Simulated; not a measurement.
# Mo4Ni8Si7B, r2SCAN: a self-consistent calculation at fixed positions

Program: an electronic-structure code (development build), plane waves with its own PAW datasets. The cell is a crystal's, with a point defect. It was generated, and needn't be a real material.

## Input

Lengths are in Å, energies in eV and positions fractional. Keys for the starting density, mixing and convergence are left out.

```yaml
crystal:
  lattice:
    - [1.811155, 1.939399, 4.288353]
    - [5.473288, -1.786512, -4.368168]
    - [1.983953, 5.811575, -4.357178]
  atoms:
    - { symbol: Mo, position: [0.974168, 0.979055, 0.005374] }
    - { symbol: Mo, position: [0.524243, 0.505577, 0.982665] }
    - { symbol: Mo, position: [0.744462, 0.240501, 0.500584] }
    - { symbol: Mo, position: [0.281997, 0.766322, 0.491856] }
    - { symbol: Ni, position: [0.189619, 0.062351, 0.636447] }
    - { symbol: Ni, position: [0.686981, 0.576011, 0.607261] }
    - { symbol: Ni, position: [0.931127, 0.298758, 0.133591] }
    - { symbol: Ni, position: [0.477962, 0.818655, 0.132632] }
    - { symbol: Ni, position: [0.573078, 0.205317, 0.872268] }
    - { symbol: Ni, position: [0.106025, 0.703045, 0.89562] }
    - { symbol: Ni, position: [0.30331, 0.403729, 0.392865] }
    - { symbol: Ni, position: [0.843576, 0.933484, 0.380117] }
    - { symbol: Si, position: [0.235415, 0.13925, 0.296943] }
    - { symbol: B, position: [0.703234, 0.664521, 0.29849] }
    - { symbol: Si, position: [0.932299, 0.400769, 0.797836] }
    - { symbol: Si, position: [0.473437, 0.915964, 0.800636] }
    - { symbol: Si, position: [0.553608, 0.085078, 0.177008] }
    - { symbol: Si, position: [0.054727, 0.607785, 0.188072] }
    - { symbol: Si, position: [0.238248, 0.346664, 0.667586] }
    - { symbol: Si, position: [0.756447, 0.837861, 0.68272] }
kpoints:
  mp_grid: { grid: [4, 3, 3], shift: [0.0, 0.0, 0.5] }
magnetization:
  spin_polarized: false
scf:
  occupations: { method: fermi_dirac }
  lower_state_search: "off"
hamiltonian:
  pseudopotentials: { kind: paw }
  xc: r2scan
basis:
  ecutwfc: 500
```

## Result

- Free energy: -71261.7336 eV per cell, -3563.0867 eV per atom (its zero depends on the PAW datasets)
- Energy extrapolated to zero smearing: -71261.5665 eV per cell
- Valence electrons: 231
- k-points at the start of the run: 19
- Spin: not polarised

Electrons near each atom are the smooth valence density's integral over a sphere (radii in Å: Mo 1.40, Ni 1.38, Si 1.40, B 1.15). The spheres may overlap, only waves up to 11 Å⁻¹ are summed, and the values aren't ionic charges.

| Atom | Electrons |
|---|---|
| Mo 1 | 12.49 |
| Mo 2 | 12.40 |
| Mo 3 | 12.46 |
| Mo 4 | 12.50 |
| Ni 5 | 18.59 |
| Ni 6 | 18.48 |
| Ni 7 | 18.49 |
| Ni 8 | 18.76 |
| Ni 9 | 18.72 |
| Ni 10 | 18.55 |
| Ni 11 | 18.46 |
| Ni 12 | 18.60 |
| Si 13 | 4.46 |
| B 14 | 2.83 |
| Si 15 | 4.78 |
| Si 16 | 4.80 |
| Si 17 | 5.04 |
| Si 18 | 4.16 |
| Si 19 | 4.62 |
| Si 20 | 4.53 |

Long-wave Fourier components of the smooth valence density, as its integral over the cell times exp(-iG·r), in electrons:

| h k l | d, Å | Re | Im |
|---|---|---|---|
| 0 0 1 | 7.027 | -2.14 | -0.63 |
| 0 1 0 | 6.383 | 6.71 | -0.26 |
| 0 1 1 | 5.838 | 1.02 | 1.01 |
| 1 0 0 | 4.747 | -2.62 | 3.68 |
| 1 -1 0 | 4.586 | 5.29 | 1.83 |
| 1 -1 -1 | 4.315 | -83.6 | 2.24 |
| 0 1 -1 | 4.074 | -0.54 | 5.72 |
| 1 0 1 | 3.976 | 4.24 | -0.99 |
| 1 0 -1 | 3.892 | -4.50 | 8.14 |
| 0 1 2 | 3.660 | -4.82 | 2.90 |
| 0 0 2 | 3.514 | 31.6 | 0.64 |
| 1 -1 1 | 3.495 | 19.4 | -1.14 |
| 0 2 1 | 3.380 | 24.5 | 2.87 |
| 1 1 0 | 3.327 | 27.8 | -2.57 |

This state isn't known to be the ground state.
